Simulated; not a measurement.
# NC2H7, B3LYP5: a self-consistent calculation at fixed positions

Program: an electronic-structure code (development build), plane waves with its own PAW datasets. The system is an isolated atom, molecule or cluster in a periodic box.

## Input

Lengths are in Å, energies in eV and positions fractional. Keys for the starting density, mixing and convergence are left out.

```yaml
crystal:
  lattice:
    - [11.018899, 0.0, 0.0]
    - [0.0, 11.588803, 0.0]
    - [0.0, 0.0, 11.192543]
  atoms:
    - { symbol: "N", position: [0.517534227, 0.585149694, 0.435813707] }
    - { symbol: C, position: [0.459748448, 0.520287281, 0.537714561] }
    - { symbol: C, position: [0.529937252, 0.413413145, 0.547108214] }
    - { symbol: H, position: [0.451058343, 0.651733717, 0.417951475] }
    - { symbol: H, position: [0.494971073, 0.523254828, 0.360596286] }
    - { symbol: H, position: [0.493760657, 0.580180328, 0.609104881] }
    - { symbol: H, position: [0.366278826, 0.513423987, 0.527970568] }
    - { symbol: H, position: [0.491749062, 0.348266283, 0.499750845] }
    - { symbol: H, position: [0.633721174, 0.421765176, 0.516149595] }
    - { symbol: H, position: [0.531696905, 0.39178576, 0.639403714] }
kpoints:
  mp_grid: { grid: [1, 1, 1], shift: [0, 0, 0] }
magnetization:
  spin_polarized: false
scf:
  occupations: { method: fermi_dirac }
hamiltonian:
  pseudopotentials: { kind: paw }
  xc: b3lyp5
basis:
  ecutwfc: 420
```

## Result

- Free energy: -1000.2873 eV per cell, -100.0287 eV per atom (its zero depends on the PAW datasets)
- Valence electrons: 20
- k-points at the start of the run: 1
- Spin: not polarised

Electrons near each atom are the smooth valence density's integral over a sphere (radii in Å: N 1.02, C 1.06, H 0.66). The spheres may overlap, only waves up to 11 Å⁻¹ are summed, and the values aren't ionic charges.

| Atom | Electrons |
|---|---|
| N 1 | 5.24 |
| C 2 | 4.78 |
| C 3 | 4.74 |
| H 4 | 0.87 |
| H 5 | 0.80 |
| H 6 | 0.86 |
| H 7 | 0.96 |
| H 8 | 0.99 |
| H 9 | 0.76 |
| H 10 | 0.92 |

Long-wave Fourier components of the smooth valence density, as its integral over the cell times exp(-iG·r), in electrons:

| h k l | d, Å | Re | Im |
|---|---|---|---|
| 0 1 0 | 11.589 | -16.8 | 0.66 |
| 0 0 1 | 11.193 | -17.6 | 0.52 |
| 1 0 0 | 11.019 | -18.4 | 0.24 |
| 0 1 1 | 8.051 | 16.9 | -1.02 |
| 0 1 -1 | 8.051 | 12.7 | 0.07 |
| 1 1 0 | 7.985 | 16.2 | -0.77 |
| 1 -1 0 | 7.985 | 14.6 | 0.69 |
| 1 0 1 | 7.852 | 16.2 | -0.56 |
| 1 0 -1 | 7.852 | 16.1 | 0.22 |
| 1 1 1 | 6.500 | -16.4 | 1.26 |
| 1 1 -1 | 6.500 | -12.1 | -0.18 |
| 1 -1 1 | 6.500 | -10.9 | -0.45 |
| 1 -1 -1 | 6.500 | -14.6 | -0.67 |
| 0 2 0 | 5.794 | 9.34 | -1.39 |

This state isn't known to be the ground state.
